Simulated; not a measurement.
# Lu4S8Mg2, r2SCAN: a self-consistent calculation at fixed positions

Program: an electronic-structure code (development build), plane waves with its own PAW datasets. The cell matches entry 1536482 of the Crystallography Open Database, at 0.983 times its volume per atom.

## Input

Lengths are in Å, energies in eV and positions fractional. Keys for the starting density, mixing and convergence are left out.

```yaml
crystal:
  lattice:
    - [0.0, 5.442605, 5.442605]
    - [5.442605, 0.0, 5.442605]
    - [5.442605, 5.442605, 0.0]
  atoms:
    - { symbol: Lu, position: [0.625, 0.625, 0.625] }
    - { symbol: Lu, position: [0.125, 0.625, 0.625] }
    - { symbol: Lu, position: [0.625, 0.625, 0.125] }
    - { symbol: Lu, position: [0.625, 0.125, 0.625] }
    - { symbol: S, position: [0.374, 0.374, 0.374] }
    - { symbol: S, position: [0.372, 0.876, 0.876] }
    - { symbol: S, position: [0.374, 0.374, 0.878] }
    - { symbol: S, position: [0.876, 0.372, 0.876] }
    - { symbol: S, position: [0.878, 0.374, 0.374] }
    - { symbol: S, position: [0.876, 0.876, 0.876] }
    - { symbol: S, position: [0.374, 0.878, 0.374] }
    - { symbol: S, position: [0.876, 0.876, 0.372] }
    - { symbol: Mg, position: [0.0, 0.0, 0.0] }
    - { symbol: Mg, position: [0.25, 0.25, 0.25] }
kpoints:
  mp_grid: { grid: [3, 3, 3], shift: [0.0, 0.0, 0.0] }
magnetization:
  spin_polarized: false
scf:
  occupations: { method: fermi_dirac }
  lower_state_search: "off"
hamiltonian:
  pseudopotentials: { kind: paw }
  xc: r2scan
basis:
  ecutwfc: 500
```

## Result

- Free energy: -70103.4446 eV per cell, -5007.3889 eV per atom (its zero depends on the PAW datasets)
- Energy extrapolated to zero smearing: -70103.4446 eV per cell
- Valence electrons: 168
- k-points at the start of the run: 4
- Spin: not polarised

Electrons near each atom are the smooth valence density's integral over a sphere (radii in Å: Lu 1.40, S 1.32, Mg 1.40). The spheres may overlap, only waves up to 11 Å⁻¹ are summed, and the values aren't ionic charges.

| Atom | Electrons |
|---|---|
| Lu 1 | 22.78 |
| Lu 2 | 22.78 |
| Lu 3 | 22.78 |
| Lu 4 | 22.78 |
| S 5 | 5.47 |
| S 6 | 5.47 |
| S 7 | 5.47 |
| S 8 | 5.47 |
| S 9 | 5.47 |
| S 10 | 5.47 |
| S 11 | 5.47 |
| S 12 | 5.47 |
| Mg 13 | 9.31 |
| Mg 14 | 9.31 |

Long-wave Fourier components of the smooth valence density, as its integral over the cell times exp(-iG·r), in electrons:

| h k l | d, Å | Re | Im |
|---|---|---|---|
| 0 0 1 | 6.285 | -22.4 | 22.4 |
| 0 1 0 | 6.285 | -22.4 | 22.4 |
| 1 0 0 | 6.285 | -22.4 | 22.4 |
| 1 1 1 | 6.285 | -22.4 | -22.4 |
| 0 1 -1 | 3.849 | 15.4 | 0.00 |
| 1 0 -1 | 3.849 | 15.4 | 0.00 |
| 1 1 2 | 3.849 | 15.4 | 0.00 |
| 1 -1 0 | 3.849 | 15.4 | 0.00 |
| 1 2 1 | 3.849 | 15.4 | 0.00 |
| 2 1 1 | 3.849 | 15.4 | 0.00 |
| 0 1 2 | 3.282 | 32.8 | 32.8 |
| 0 2 1 | 3.282 | 32.8 | 32.8 |
| 1 0 2 | 3.282 | 32.8 | 32.8 |
| 1 1 -1 | 3.282 | 32.8 | -32.8 |

This state isn't known to be the ground state.
